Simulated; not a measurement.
# CuO2Ca2Be2, PBE: a self-consistent calculation at fixed positions

Program: an electronic-structure code (development build), plane waves with its own PAW datasets. The cell is a known structure type with other elements put in, then strained and with its atoms displaced. It was generated, and needn't be a real material.

## Input

Lengths are in Å, energies in eV and positions fractional. Keys for the starting density, mixing and convergence are left out.

```yaml
crystal:
  lattice:
    - [0.006635, 3.376399, 0.006198]
    - [3.424678, 0.006635, -0.010567]
    - [1.736123, 1.679513, -6.608351]
  atoms:
    - { symbol: Cu, position: [0.997219, 0.014358, 0.003227] }
    - { symbol: O, position: [0.486371, 0.012776, 0.001387] }
    - { symbol: O, position: [0.007288, 0.507141, 0.006567] }
    - { symbol: Ca, position: [0.385624, 0.390499, 0.210945] }
    - { symbol: Ca, position: [0.621806, 0.590268, 0.782165] }
    - { symbol: Be, position: [0.183766, 0.196223, 0.647258] }
    - { symbol: Be, position: [0.84871, 0.809681, 0.372097] }
kpoints:
  mp_grid: { grid: [6, 5, 3], shift: [0.0, 0.0, 0.5] }
magnetization:
  spin_polarized: false
scf:
  occupations: { method: fermi_dirac }
  lower_state_search: "off"
hamiltonian:
  pseudopotentials: { kind: paw }
  xc: pbe
basis:
  ecutwfc: 420
```

## Result

- Free energy: -11572.3728 eV per cell, -1653.1961 eV per atom (its zero depends on the PAW datasets)
- Energy extrapolated to zero smearing: -11572.3259 eV per cell
- Valence electrons: 55
- k-points at the start of the run: 46
- Spin: not polarised

Electrons near each atom are the smooth valence density's integral over a sphere (radii in Å: Cu 1.40, O 0.95, Ca 1.40, Be 1.31). The spheres may overlap, only waves up to 11 Å⁻¹ are summed, and the values aren't ionic charges.

| Atom | Electrons |
|---|---|
| Cu 1 | 21.86 |
| O 2 | 6.07 |
| O 3 | 6.03 |
| Ca 4 | 9.21 |
| Ca 5 | 9.13 |
| Be 6 | 1.74 |
| Be 7 | 1.68 |

Long-wave Fourier components of the smooth valence density, as its integral over the cell times exp(-iG·r), in electrons:

| h k l | d, Å | Re | Im |
|---|---|---|---|
| 0 0 1 | 6.606 | 30.9 | -0.44 |
| 0 1 1 | 3.320 | 6.43 | -2.49 |
| 0 1 0 | 3.310 | 5.52 | -2.17 |
| 0 0 2 | 3.303 | 13.2 | -1.55 |
| 1 0 0 | 3.274 | 6.68 | -0.23 |
| 1 0 1 | 3.268 | 5.39 | -0.84 |
| 0 1 2 | 2.712 | 17.7 | -1.05 |
| 0 1 -1 | 2.695 | 16.9 | -1.12 |
| 1 0 -1 | 2.684 | 18.0 | -0.11 |
| 1 0 2 | 2.675 | 16.7 | -0.91 |
| 1 1 1 | 2.409 | 14.8 | -0.22 |
| 1 -1 0 | 2.400 | 14.6 | 0.00 |
| 1 1 2 | 2.264 | 7.26 | -0.54 |
| 1 1 0 | 2.262 | 6.90 | -0.50 |

This state isn't known to be the ground state.
